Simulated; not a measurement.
# Tb2Cl2O4H4, PBE: a self-consistent calculation at fixed positions

Program: an electronic-structure code (development build), plane waves with its own PAW datasets. The cell matches entry 4315693 of the Crystallography Open Database, at 1.032 times its volume per atom.

## Input

Lengths are in Å, energies in eV and positions fractional. Keys for the starting density, mixing and convergence are left out.

```yaml
crystal:
  lattice:
    - [6.217061, 0.0, 0.0]
    - [0.0, 3.748185, 0.0]
    - [-2.332396, 0.0, 6.312734]
  atoms:
    - { symbol: Tb, position: [0.29844, 0.25, 0.1233] }
    - { symbol: Tb, position: [0.70156, 0.75, 0.8767] }
    - { symbol: Cl, position: [0.2416, 0.75, 0.4347] }
    - { symbol: Cl, position: [0.7584, 0.25, 0.5653] }
    - { symbol: O, position: [0.1009, 0.75, 0.9135] }
    - { symbol: O, position: [0.8991, 0.25, 0.0865] }
    - { symbol: H, position: [0.1189, 0.75, 0.773] }
    - { symbol: H, position: [0.8811, 0.25, 0.227] }
    - { symbol: O, position: [0.5619, 0.75, 0.1646] }
    - { symbol: O, position: [0.4381, 0.25, 0.8354] }
    - { symbol: H, position: [0.687, 0.75, 0.3042] }
    - { symbol: H, position: [0.313, 0.25, 0.6958] }
kpoints:
  mp_grid: { grid: [3, 5, 3], shift: [0.0, 0.0, 0.5] }
magnetization:
  spin_polarized: false
scf:
  occupations: { method: fermi_dirac }
  lower_state_search: "off"
hamiltonian:
  pseudopotentials: { kind: paw }
  xc: pbe
basis:
  ecutwfc: 420
```

## Result

- Free energy: -24382.4579 eV per cell, -2031.8715 eV per atom (its zero depends on the PAW datasets)
- Energy extrapolated to zero smearing: -24381.6475 eV per cell
- Valence electrons: 80
- k-points at the start of the run: 15
- Spin: not polarised

Electrons near each atom are the smooth valence density's integral over a sphere (radii in Å: Tb 1.40, Cl 1.28, O 0.95, H 0.66). The spheres may overlap, only waves up to 11 Å⁻¹ are summed, and the values aren't ionic charges.

| Atom | Electrons |
|---|---|
| Tb 1 | 16.72 |
| Tb 2 | 16.72 |
| Cl 3 | 6.23 |
| Cl 4 | 6.23 |
| O 5 | 5.83 |
| O 6 | 5.83 |
| H 7 | 0.99 |
| H 8 | 0.99 |
| O 9 | 5.83 |
| O 10 | 5.83 |
| H 11 | 0.99 |
| H 12 | 0.99 |

Long-wave Fourier components of the smooth valence density, as its integral over the cell times exp(-iG·r), in electrons:

| h k l | d, Å | Re | Im |
|---|---|---|---|
| 0 0 1 | 6.313 | 27.7 | 0.00 |
| 1 0 0 | 5.832 | -9.81 | 0.00 |
| 1 0 -1 | 5.295 | 11.5 | 0.00 |
| 1 0 1 | 3.693 | -16.8 | 0.00 |
| 1 0 -2 | 3.295 | 17.4 | 0.00 |
| 0 1 1 | 3.223 | -10.7 | 0.00 |
| 0 1 -1 | 3.223 | 10.7 | 0.00 |
| 0 0 2 | 3.156 | 3.78 | 0.00 |
| 1 1 0 | 3.153 | -13.6 | 0.00 |
| 1 -1 0 | 3.153 | 13.6 | 0.00 |
| 2 0 -1 | 3.085 | -9.66 | 0.00 |
| 1 1 -1 | 3.059 | -12.2 | 0.00 |
| 1 -1 -1 | 3.059 | 12.2 | 0.00 |
| 2 0 0 | 2.916 | -16.9 | 0.00 |

This state isn't known to be the ground state.
